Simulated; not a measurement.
# Mn3CdN, PBE0: a self-consistent calculation at fixed positions

Program: an electronic-structure code (development build), plane waves with its own PAW datasets. The cell is a known structure type with other elements put in, then strained and with its atoms displaced. It was generated, and needn't be a real material.

## Input

Lengths are in Å, energies in eV and positions fractional. Keys for the starting density, mixing and convergence are left out.

```yaml
crystal:
  lattice:
    - [4.008644, -0.04036, 0.121504]
    - [-0.04036, 4.042332, 0.053745]
    - [0.121504, 0.053745, 3.997171]
  atoms:
    - { symbol: Mn, position: [0.012804, 0.512668, 0.51764], spin: 4.5 }
    - { symbol: Mn, position: [0.484412, 0.997234, 0.49569], spin: 4.5 }
    - { symbol: Mn, position: [0.511898, 0.49621, 0.005984], spin: 4.5 }
    - { symbol: Cd, position: [0.009196, 0.97892, 0.980475] }
    - { symbol: "N", position: [0.496961, 0.513007, 0.486954] }
kpoints:
  mp_grid: { grid: [3, 3, 3], shift: [0, 0, 0] }
magnetization:
  spin_polarized: true
scf:
  occupations: { method: fermi_dirac }
hamiltonian:
  pseudopotentials: { kind: paw }
  xc: pbe0
basis:
  ecutwfc: 420
```

## Result

The hybrid ran on the mesh above. Its free energy and density were then corrected to a 5×5×5 mesh, by adding the change that a PBE run showed between the two meshes.

- Free energy: -20336.5391 eV per cell, -4067.3078 eV per atom (its zero depends on the PAW datasets)
- Valence electrons: 70
- k-points at the start of the run: 14
- Spin: collinear
- Total spin moment of the cell: about 3.8 μB

Electrons near each atom are the smooth valence density's integral over a sphere (radii in Å: Mn 1.40, Cd 1.40, N 1.02). The spheres may overlap, only waves up to 11 Å⁻¹ are summed, and the values aren't ionic charges. The spin moments are the program's own, from other spheres that don't overlap.

| Atom | Electrons | Spin moment, μB |
|---|---|---|
| Mn 1 | 14.68 | 3.42 |
| Mn 2 | 14.65 | 3.43 |
| Mn 3 | 14.68 | -3.43 |
| Cd 4 | 19.11 | -0.03 |
| N 5 | 5.15 | -0.05 |

Long-wave Fourier components of the smooth valence density, as its integral over the cell times exp(-iG·r), in electrons:

| h k l | d, Å | Re | Im |
|---|---|---|---|
| 0 1 0 | 4.041 | -0.23 | 3.31 |
| 1 0 0 | 4.002 | -0.13 | -2.24 |
| 0 0 1 | 3.990 | -0.17 | 2.15 |
| 1 0 1 | 2.916 | 6.49 | 5.57 |
| 0 1 1 | 2.879 | 5.68 | 1.09 |
| 1 -1 0 | 2.874 | 5.96 | -3.93 |
| 1 1 0 | 2.814 | 6.23 | 0.69 |
| 0 1 -1 | 2.801 | 6.06 | -0.63 |
| 1 0 -1 | 2.743 | 5.75 | -1.70 |
| 1 1 1 | 2.370 | 34.0 | 0.24 |
| 1 -1 1 | 2.360 | 34.3 | -2.46 |
| 1 -1 -1 | 2.306 | 33.2 | -2.49 |
| 1 1 -1 | 2.235 | 32.9 | 0.08 |
| 0 2 0 | 2.020 | 33.9 | 1.51 |

This state isn't known to be the ground state.
